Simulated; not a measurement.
# DySi2Au2, r2SCAN: a self-consistent calculation at fixed positions

Program: an electronic-structure code (development build), plane waves with its own PAW datasets. The cell is a known structure type with other elements put in, then strained and with its atoms displaced. It was generated, and needn't be a real material.

## Input

Lengths are in Å, energies in eV and positions fractional. Keys for the starting density, mixing and convergence are left out.

```yaml
crystal:
  lattice:
    - [0.055428, 4.441475, -0.001596]
    - [4.283989, 0.055428, 0.044116]
    - [2.117932, 2.250325, -4.910541]
  atoms:
    - { symbol: Dy, position: [0.018927, 0.989477, 0.007374] }
    - { symbol: Si, position: [0.370394, 0.371221, 0.214221] }
    - { symbol: Si, position: [0.630665, 0.620408, 0.767714] }
    - { symbol: Au, position: [0.725156, 0.295576, 0.487025] }
    - { symbol: Au, position: [0.211425, 0.722461, 0.498604] }
kpoints:
  mp_grid: { grid: [5, 5, 4], shift: [0.5, 0.5, 0.5] }
magnetization:
  spin_polarized: true
scf:
  occupations: { method: fermi_dirac }
hamiltonian:
  pseudopotentials: { kind: paw }
  xc: r2scan
basis:
  ecutwfc: 500
```

## Result

- Free energy: -38225.9988 eV per cell, -7645.1998 eV per atom (its zero depends on the PAW datasets)
- Energy extrapolated to zero smearing: -38225.9231 eV per cell
- Valence electrons: 66
- k-points at the start of the run: 50
- Spin: collinear
- Total spin moment of the cell: about 4.6 μB

Electrons near each atom are the smooth valence density's integral over a sphere (radii in Å: Dy 1.40, Si 1.40, Au 1.40). The spheres may overlap, only waves up to 11 Å⁻¹ are summed, and the values aren't ionic charges. The spin moments are the program's own, from other spheres that don't overlap.

| Atom | Electrons | Spin moment, μB |
|---|---|---|
| Dy 1 | 17.75 | 4.59 |
| Si 2 | 3.64 | -0.01 |
| Si 3 | 3.72 | -0.01 |
| Au 4 | 18.07 | -0.01 |
| Au 5 | 18.09 | -0.01 |

Long-wave Fourier components of the smooth valence density, as its integral over the cell times exp(-iG·r), in electrons:

| h k l | d, Å | Re | Im |
|---|---|---|---|
| 0 0 1 | 4.931 | -14.2 | -2.13 |
| 1 0 1 | 4.051 | 11.3 | -2.73 |
| 1 0 0 | 4.047 | 13.4 | -1.55 |
| 0 1 0 | 3.958 | 5.57 | 1.28 |
| 0 1 1 | 3.898 | 17.1 | -0.03 |
| 1 1 1 | 3.122 | -7.99 | -5.53 |
| 1 -1 0 | 3.044 | -7.91 | -8.39 |
| 1 1 0 | 2.655 | 31.3 | 2.25 |
| 1 0 2 | 2.643 | 11.0 | -2.52 |
| 1 0 -1 | 2.641 | 10.5 | -1.11 |
| 0 1 -1 | 2.634 | 17.4 | 0.71 |
| 1 1 2 | 2.621 | 31.3 | 3.07 |
| 1 -1 1 | 2.608 | 30.3 | 3.34 |
| 0 1 2 | 2.582 | 8.48 | -0.35 |

This state isn't known to be the ground state. An open f shell has many self-consistent states, and a run often ends in a higher one.
